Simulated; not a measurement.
# BeSe, r2SCAN0: a self-consistent calculation at fixed positions

Program: an electronic-structure code (development build), plane waves with its own PAW datasets. The cell matches entry 9008837 of the Crystallography Open Database, at 1.004 times its volume per atom.

## Input

Lengths are in Å, energies in eV and positions fractional. Keys for the starting density, mixing and convergence are left out.

```yaml
crystal:
  lattice:
    - [0.0, 2.538614, 2.538614]
    - [2.538614, 0.0, 2.538614]
    - [2.538614, 2.538614, 0.0]
  atoms:
    - { symbol: Be, position: [0.0, 0.0, 0.0] }
    - { symbol: Se, position: [0.25, 0.25, 0.25] }
kpoints:
  mp_grid: { grid: [4, 4, 4], shift: [0, 0, 0] }
magnetization:
  spin_polarized: false
scf:
  occupations: { method: gaussian, width: 0.0854 }
hamiltonian:
  pseudopotentials: { kind: paw }
  xc: r2scan0
basis:
  ecutwfc: 500
```

## Result

The hybrid ran on the mesh above. Its free energy and density were then corrected to a 6×6×6 mesh, by adding the change that an r2SCAN run showed between the two meshes.

- Free energy: -5572.7225 eV per cell, -2786.3613 eV per atom (its zero depends on the PAW datasets)
- Valence electrons: 18
- k-points at the start of the run: 8
- Spin: not polarised

Electrons near each atom are the smooth valence density's integral over a sphere (radii in Å: Be 1.31, Se 1.40). The spheres may overlap, only waves up to 11 Å⁻¹ are summed, and the values aren't ionic charges.

| Atom | Electrons |
|---|---|
| Be 1 | 2.24 |
| Se 2 | 15.34 |

Long-wave Fourier components of the smooth valence density, as its integral over the cell times exp(-iG·r), in electrons:

| h k l | d, Å | Re | Im |
|---|---|---|---|
| 0 1 0 | 2.931 | 0.51 | -10.8 |
| 1 0 0 | 2.931 | 0.51 | -10.8 |
| 0 0 1 | 2.931 | 0.51 | -10.8 |
| 1 1 1 | 2.931 | 0.51 | 10.8 |
| 0 1 1 | 2.539 | -9.38 | 0.00 |
| 1 0 1 | 2.539 | -9.38 | 0.00 |
| 1 1 0 | 2.539 | -9.38 | 0.00 |
| 1 -1 0 | 1.795 | 6.89 | 0.00 |
| 0 1 -1 | 1.795 | 6.89 | 0.00 |
| 1 0 -1 | 1.795 | 6.89 | 0.00 |
| 1 1 2 | 1.795 | 6.89 | 0.00 |
| 1 2 1 | 1.795 | 6.89 | 0.00 |
| 2 1 1 | 1.795 | 6.89 | 0.00 |
| 0 1 2 | 1.531 | -0.12 | 5.70 |

This state isn't known to be the ground state.
